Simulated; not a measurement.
# Na4HgP2, PBE: a self-consistent calculation at fixed positions

Program: an electronic-structure code (development build), plane waves with its own PAW datasets. The cell matches entry 7222946 of the Crystallography Open Database, at 1.002 times its volume per atom.

## Input

Lengths are in Å, energies in eV and positions fractional. Keys for the starting density, mixing and convergence are left out.

```yaml
crystal:
  lattice:
    - [5.01225, 0.0, 0.0]
    - [-2.506125, 4.340741, 0.0]
    - [0.0, -2.893824, 8.489529]
  atoms:
    - { symbol: Na, position: [0.2075, 0.415, 0.6225] }
    - { symbol: Na, position: [0.7925, 0.585, 0.3775] }
    - { symbol: Hg, position: [0.0, 0.0, 0.0] }
    - { symbol: P, position: [0.0933, 0.1866, 0.2799] }
    - { symbol: P, position: [0.9067, 0.8134, 0.7201] }
    - { symbol: Na, position: [0.4019, 0.8038, 0.2057] }
    - { symbol: Na, position: [0.5981, 0.1962, 0.7943] }
kpoints:
  mp_grid: { grid: [4, 5, 2], shift: [0.5, 0.0, 0.0] }
magnetization:
  spin_polarized: false
scf:
  occupations: { method: cold, width: 0.0664 }
  lower_state_search: "off"
hamiltonian:
  pseudopotentials: { kind: paw }
  xc: pbe
basis:
  ecutwfc: 420
```

## Result

- Free energy: -21273.1038 eV per cell, -3039.0148 eV per atom (its zero depends on the PAW datasets)
- Energy extrapolated to zero smearing: -21273.1038 eV per cell
- Valence electrons: 66
- k-points at the start of the run: 20
- Spin: not polarised

Electrons near each atom are the smooth valence density's integral over a sphere (radii in Å: Na 1.40, Hg 1.40, P 1.39). The spheres may overlap, only waves up to 11 Å⁻¹ are summed, and the values aren't ionic charges.

| Atom | Electrons |
|---|---|
| Na 1 | 8.27 |
| Na 2 | 8.27 |
| Hg 3 | 18.75 |
| P 4 | 4.47 |
| P 5 | 4.47 |
| Na 6 | 8.27 |
| Na 7 | 8.27 |

Long-wave Fourier components of the smooth valence density, as its integral over the cell times exp(-iG·r), in electrons:

| h k l | d, Å | Re | Im |
|---|---|---|---|
| 0 0 1 | 8.489 | 9.43 | 0.00 |
| 0 1 -1 | 4.279 | 12.7 | 0.00 |
| 1 0 0 | 4.279 | 12.7 | 0.00 |
| 1 -1 0 | 4.279 | 12.7 | 0.00 |
| 0 0 2 | 4.245 | -2.89 | 0.00 |
| 0 1 0 | 4.109 | 9.85 | 0.00 |
| 1 0 -1 | 4.109 | 9.85 | 0.00 |
| 1 -1 1 | 4.109 | 9.85 | 0.00 |
| 0 1 -2 | 3.587 | 6.40 | 0.00 |
| 1 0 1 | 3.587 | 6.40 | 0.00 |
| 1 -1 -1 | 3.587 | 6.40 | 0.00 |
| 0 1 1 | 3.304 | 36.3 | 0.00 |
| 1 0 -2 | 3.304 | 36.3 | 0.00 |
| 1 -1 2 | 3.304 | 36.3 | 0.00 |

This state isn't known to be the ground state.
